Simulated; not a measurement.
# Ge2Y2Au2, PBEsol: a self-consistent calculation at fixed positions

Program: an electronic-structure code (development build), plane waves with its own PAW datasets. The cell is a known structure type with other elements put in, then strained and with its atoms displaced. It was generated, and needn't be a real material.

## Input

Lengths are in Å, energies in eV and positions fractional. Keys for the starting density, mixing and convergence are left out.

```yaml
crystal:
  lattice:
    - [2.329268, 3.660304, -0.009121]
    - [-2.326015, 3.658426, 0.123649]
    - [-0.211166, 0.105167, 7.096649]
  atoms:
    - { symbol: Ge, position: [0.643607, 0.667727, 0.43568] }
    - { symbol: Ge, position: [0.365432, 0.303834, 0.99108] }
    - { symbol: "Y", position: [0.96415, 0.990581, 0.254982] }
    - { symbol: "Y", position: [0.963654, 0.984285, 0.773206] }
    - { symbol: Au, position: [0.641048, 0.667893, 0.103168] }
    - { symbol: Au, position: [0.406587, 0.204389, 0.559839] }
kpoints:
  mp_grid: { grid: [5, 5, 3], shift: [0.5, 0.5, 0.0] }
magnetization:
  spin_polarized: false
scf:
  occupations: { method: fermi_dirac }
  lower_state_search: "off"
hamiltonian:
  pseudopotentials: { kind: paw }
  xc: pbesol
basis:
  ecutwfc: 420
```

## Result

- Free energy: -42114.4789 eV per cell, -7019.0798 eV per atom (its zero depends on the PAW datasets)
- Energy extrapolated to zero smearing: -42114.4625 eV per cell
- Valence electrons: 88
- k-points at the start of the run: 38
- Spin: not polarised

Electrons near each atom are the smooth valence density's integral over a sphere (radii in Å: Ge 1.40, Y 1.40, Au 1.40). The spheres may overlap, only waves up to 11 Å⁻¹ are summed, and the values aren't ionic charges.

| Atom | Electrons |
|---|---|
| Ge 1 | 13.44 |
| Ge 2 | 13.14 |
| Y 3 | 9.16 |
| Y 4 | 8.94 |
| Au 5 | 18.27 |
| Au 6 | 18.09 |

Long-wave Fourier components of the smooth valence density, as the integral over the cell of the density times exp(-iG·r), in electrons:

| h k l | d, Å | Re | Im |
|---|---|---|---|
| 0 0 1 | 7.085 | -0.25 | -8.57 |
| 1 0 0 | 3.928 | -21.6 | 6.63 |
| 0 1 0 | 3.920 | 1.51 | -1.05 |
| 1 1 0 | 3.658 | -12.3 | -0.59 |
| 0 0 2 | 3.543 | 18.9 | -10.9 |
| 0 1 1 | 3.529 | 8.91 | 9.78 |
| 1 0 -1 | 3.484 | -9.29 | -3.37 |
| 1 0 1 | 3.388 | 15.5 | 2.46 |
| 0 1 -1 | 3.339 | -21.5 | -4.43 |
| 1 1 1 | 3.292 | -9.94 | 1.16 |
| 1 1 -1 | 3.211 | 18.7 | 0.73 |
| 0 1 2 | 2.718 | -17.4 | -7.80 |
| 1 0 -2 | 2.675 | -25.7 | -14.9 |
| 1 0 2 | 2.589 | -26.5 | 3.07 |

This state isn't known to be the ground state.
